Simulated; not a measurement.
# Sc8As8, r2SCAN: a self-consistent calculation at fixed positions

Program: an electronic-structure code (development build), plane waves with its own PAW datasets. The cell is a known structure type with other elements put in, at an estimated volume. It was generated, and needn't be a real material.

## Input

Lengths are in Å, energies in eV and positions fractional. Keys for the starting density, mixing and convergence are left out.

```yaml
crystal:
  lattice:
    - [5.799631, 0.0, 0.0]
    - [0.0, 6.037156, 0.0]
    - [0.0, 0.0, 10.494028]
  atoms:
    - { symbol: Sc, position: [0.6698, 0.1536, 0.2148] }
    - { symbol: Sc, position: [0.8302, 0.8464, 0.7148] }
    - { symbol: Sc, position: [0.1698, 0.3464, 0.7852] }
    - { symbol: Sc, position: [0.3302, 0.6536, 0.2852] }
    - { symbol: Sc, position: [0.0972, 0.1084, 0.417] }
    - { symbol: Sc, position: [0.4028, 0.8916, 0.917] }
    - { symbol: Sc, position: [0.5972, 0.3916, 0.583] }
    - { symbol: Sc, position: [0.9028, 0.6084, 0.083] }
    - { symbol: As, position: [0.16981, 0.17757, 0.11286] }
    - { symbol: As, position: [0.33019, 0.82243, 0.61286] }
    - { symbol: As, position: [0.66981, 0.32243, 0.88714] }
    - { symbol: As, position: [0.83019, 0.67757, 0.38714] }
    - { symbol: As, position: [0.40674, 0.436, 0.03237] }
    - { symbol: As, position: [0.09326, 0.564, 0.53237] }
    - { symbol: As, position: [0.90674, 0.064, 0.96763] }
    - { symbol: As, position: [0.59326, 0.936, 0.46763] }
kpoints:
  mp_grid: { grid: [3, 3, 2], shift: [0.5, 0.0, 0.5] }
magnetization:
  spin_polarized: false
scf:
  occupations: { method: fermi_dirac }
  lower_state_search: "off"
hamiltonian:
  pseudopotentials: { kind: paw }
  xc: r2scan
basis:
  ecutwfc: 500
```

## Result

- Free energy: -56042.9373 eV per cell, -3502.6836 eV per atom (its zero depends on the PAW datasets)
- Energy extrapolated to zero smearing: -56042.6382 eV per cell
- Valence electrons: 208
- k-points at the start of the run: 4
- Spin: not polarised

Electrons near each atom are the smooth valence density's integral over a sphere (radii in Å: Sc 1.40, As 1.40). The spheres may overlap, only waves up to 11 Å⁻¹ are summed, and the values aren't ionic charges.

| Atom | Electrons |
|---|---|
| Sc 1 | 9.35 |
| Sc 2 | 9.35 |
| Sc 3 | 9.35 |
| Sc 4 | 9.35 |
| Sc 5 | 9.34 |
| Sc 6 | 9.34 |
| Sc 7 | 9.34 |
| Sc 8 | 9.34 |
| As 9 | 14.39 |
| As 10 | 14.39 |
| As 11 | 14.39 |
| As 12 | 14.39 |
| As 13 | 14.49 |
| As 14 | 14.49 |
| As 15 | 14.49 |
| As 16 | 14.49 |

Long-wave Fourier components of the smooth valence density, as the integral over the cell of the density times exp(-iG·r), in electrons:

| h k l | d, Å | Re | Im |
|---|---|---|---|
| 0 0 2 | 5.247 | 41.1 | 0.00 |
| 0 1 1 | 5.233 | 0.00 | -41.9 |
| 0 1 -1 | 5.233 | 0.00 | -41.9 |
| 1 0 1 | 5.076 | 0.00 | -5.22 |
| 1 0 -1 | 5.076 | 0.00 | 5.22 |
| 1 1 0 | 4.182 | 0.00 | 7.66 |
| 1 -1 0 | 4.182 | 0.00 | 7.66 |
| 0 1 2 | 3.960 | 0.00 | 9.86 |
| 0 1 -2 | 3.960 | 0.00 | -9.86 |
| 1 0 2 | 3.891 | -24.1 | 0.00 |
| 1 0 -2 | 3.891 | 24.1 | 0.00 |
| 1 1 1 | 3.885 | 23.8 | 10.0 |
| 1 1 -1 | 3.885 | 23.8 | -10.0 |
| 1 -1 1 | 3.885 | 23.8 | -10.0 |

This state isn't known to be the ground state.
